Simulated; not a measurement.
# Se2Th2, PBE: a self-consistent calculation at fixed positions

Program: an electronic-structure code (development build), plane waves with its own PAW datasets. The cell is strained, with displaced atoms. It was generated, and needn't be a real material.

## Input

Lengths are in Å, energies in eV and positions fractional. Keys for the starting density, mixing and convergence are left out.

```yaml
crystal:
  lattice:
    - [-3.039654, 5.797151, 3.003252]
    - [2.96434, -0.017739, 2.963417]
    - [2.956302, 2.86175, -0.009701]
  atoms:
    - { symbol: Se, position: [0.232287, 0.705059, 0.559026] }
    - { symbol: Se, position: [0.75653, 0.269409, 0.422986] }
    - { symbol: Th, position: [0.969356, 0.982932, 0.043348] }
    - { symbol: Th, position: [0.512215, 0.466798, 0.038641] }
kpoints:
  mp_grid: { grid: [3, 5, 5], shift: [0.5, 0.5, 0.0] }
magnetization:
  spin_polarized: false
scf:
  occupations: { method: fermi_dirac }
  lower_state_search: "off"
hamiltonian:
  pseudopotentials: { kind: paw }
  xc: pbe
basis:
  ecutwfc: 420
```

## Result

- Free energy: -37410.2928 eV per cell, -9352.5732 eV per atom (its zero depends on the PAW datasets)
- Energy extrapolated to zero smearing: -37410.2472 eV per cell
- Valence electrons: 56
- k-points at the start of the run: 38
- Spin: not polarised

Electrons near each atom are the smooth valence density's integral over a sphere (radii in Å: Se 1.40, Th 1.40). The spheres may overlap, only waves up to 11 Å⁻¹ are summed, and the values aren't ionic charges.

| Atom | Electrons |
|---|---|
| Se 1 | 15.23 |
| Se 2 | 15.60 |
| Th 3 | 8.71 |
| Th 4 | 8.69 |

Long-wave Fourier components of the smooth valence density, as the integral over the cell of the density times exp(-iG·r), in electrons:

| h k l | d, Å | Re | Im |
|---|---|---|---|
| 1 0 0 | 6.870 | 2.09 | 2.66 |
| 0 1 0 | 3.573 | -4.73 | -0.90 |
| 0 1 1 | 3.558 | -5.38 | -1.45 |
| 1 0 1 | 3.484 | 8.46 | 1.99 |
| 2 0 0 | 3.435 | -13.9 | -0.56 |
| 1 -1 0 | 3.405 | -13.9 | 0.09 |
| 0 0 1 | 3.391 | -12.0 | -3.72 |
| 1 1 1 | 3.377 | -13.3 | -4.41 |
| 1 -1 -1 | 2.979 | 27.9 | -0.92 |
| 1 1 0 | 2.978 | 28.0 | 4.01 |
| 2 0 1 | 2.884 | 26.8 | 1.62 |
| 1 0 -1 | 2.733 | -10.3 | 1.11 |
| 2 -1 0 | 2.706 | 1.13 | 1.94 |
| 2 1 1 | 2.685 | 1.47 | 1.53 |

This state isn't known to be the ground state.
